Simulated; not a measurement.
# Ba8Bi8Zn4, r2SCAN: a self-consistent calculation at fixed positions

Program: an electronic-structure code (development build), plane waves with its own PAW datasets. The cell is strained, with displaced atoms. It was generated, and needn't be a real material.

## Input

Lengths are in Å, energies in eV and positions fractional. Keys for the starting density, mixing and convergence are left out.

```yaml
crystal:
  lattice:
    - [-0.010675, 7.190639, 7.002897]
    - [7.092043, -3.608626, 3.504328]
    - [7.073602, 3.57998, -3.496483]
  atoms:
    - { symbol: Ba, position: [0.130794, 0.182795, 0.517524] }
    - { symbol: Ba, position: [0.637755, 0.712265, 0.019498] }
    - { symbol: Ba, position: [0.367602, 0.282727, 0.995122] }
    - { symbol: Ba, position: [0.858429, 0.780388, 0.458333] }
    - { symbol: Ba, position: [0.087292, 0.794046, 0.935197] }
    - { symbol: Ba, position: [0.577761, 0.286841, 0.462737] }
    - { symbol: Ba, position: [0.403363, 0.732109, 0.492672] }
    - { symbol: Ba, position: [0.873706, 0.285828, 0.030439] }
    - { symbol: Bi, position: [0.185072, 0.930465, 0.257863] }
    - { symbol: Bi, position: [0.630826, 0.491678, 0.76475] }
    - { symbol: Bi, position: [0.319213, 0.567447, 0.266268] }
    - { symbol: Bi, position: [0.874627, 0.068623, 0.727595] }
    - { symbol: Bi, position: [0.086178, 0.461942, 0.762585] }
    - { symbol: Bi, position: [0.618945, 0.002416, 0.255981] }
    - { symbol: Bi, position: [0.446299, 0.960394, 0.76621] }
    - { symbol: Bi, position: [0.894052, 0.481994, 0.305511] }
    - { symbol: Zn, position: [0.141864, 0.643409, 0.365558] }
    - { symbol: Zn, position: [0.63529, 0.138247, 0.927722] }
    - { symbol: Zn, position: [0.350169, 0.870772, 0.106994] }
    - { symbol: Zn, position: [0.874081, 0.386524, 0.62847] }
kpoints:
  mp_grid: { grid: [2, 3, 3], shift: [0.5, 0.0, 0.5] }
magnetization:
  spin_polarized: false
scf:
  occupations: { method: fermi_dirac }
  lower_state_search: "off"
hamiltonian:
  pseudopotentials: { kind: paw }
  xc: r2scan
basis:
  ecutwfc: 500
```

## Result

- Free energy: -160317.3870 eV per cell, -8015.8694 eV per atom (its zero depends on the PAW datasets)
- Energy extrapolated to zero smearing: -160317.3724 eV per cell
- Valence electrons: 248
- k-points at the start of the run: 9
- Spin: not polarised

Electrons near each atom are the smooth valence density's integral over a sphere (radii in Å: Ba 1.40, Bi 1.40, Zn 1.40). The spheres may overlap, only waves up to 11 Å⁻¹ are summed, and the values aren't ionic charges.

| Atom | Electrons |
|---|---|
| Ba 1 | 7.38 |
| Ba 2 | 7.37 |
| Ba 3 | 7.36 |
| Ba 4 | 7.39 |
| Ba 5 | 7.37 |
| Ba 6 | 7.35 |
| Ba 7 | 7.52 |
| Ba 8 | 7.43 |
| Bi 9 | 13.30 |
| Bi 10 | 13.03 |
| Bi 11 | 13.39 |
| Bi 12 | 13.07 |
| Bi 13 | 13.03 |
| Bi 14 | 13.05 |
| Bi 15 | 12.97 |
| Bi 16 | 13.07 |
| Zn 17 | 11.88 |
| Zn 18 | 11.16 |
| Zn 19 | 11.64 |
| Zn 20 | 11.41 |

Long-wave Fourier components of the smooth valence density, as its integral over the cell times exp(-iG·r), in electrons:

| h k l | d, Å | Re | Im |
|---|---|---|---|
| 1 0 0 | 10.034 | -0.92 | 0.96 |
| 0 1 0 | 8.200 | -2.84 | 4.98 |
| 0 0 1 | 8.172 | -2.09 | -4.27 |
| 0 1 1 | 7.083 | 53.8 | -5.97 |
| 1 -1 0 | 6.422 | -60.9 | 4.16 |
| 1 0 1 | 6.401 | -52.2 | 4.34 |
| 1 1 0 | 6.280 | 7.27 | -10.6 |
| 1 0 -1 | 6.274 | 7.19 | -3.19 |
| 1 -1 -1 | 5.792 | 2.21 | -15.2 |
| 1 1 1 | 5.781 | 10.4 | -2.41 |
| 2 0 0 | 5.017 | 0.28 | -1.62 |
| 0 1 -1 | 5.015 | -12.5 | 0.10 |
| 1 -1 1 | 4.534 | -9.46 | 8.61 |
| 1 1 -1 | 4.439 | -10.7 | 6.19 |

This state isn't known to be the ground state.
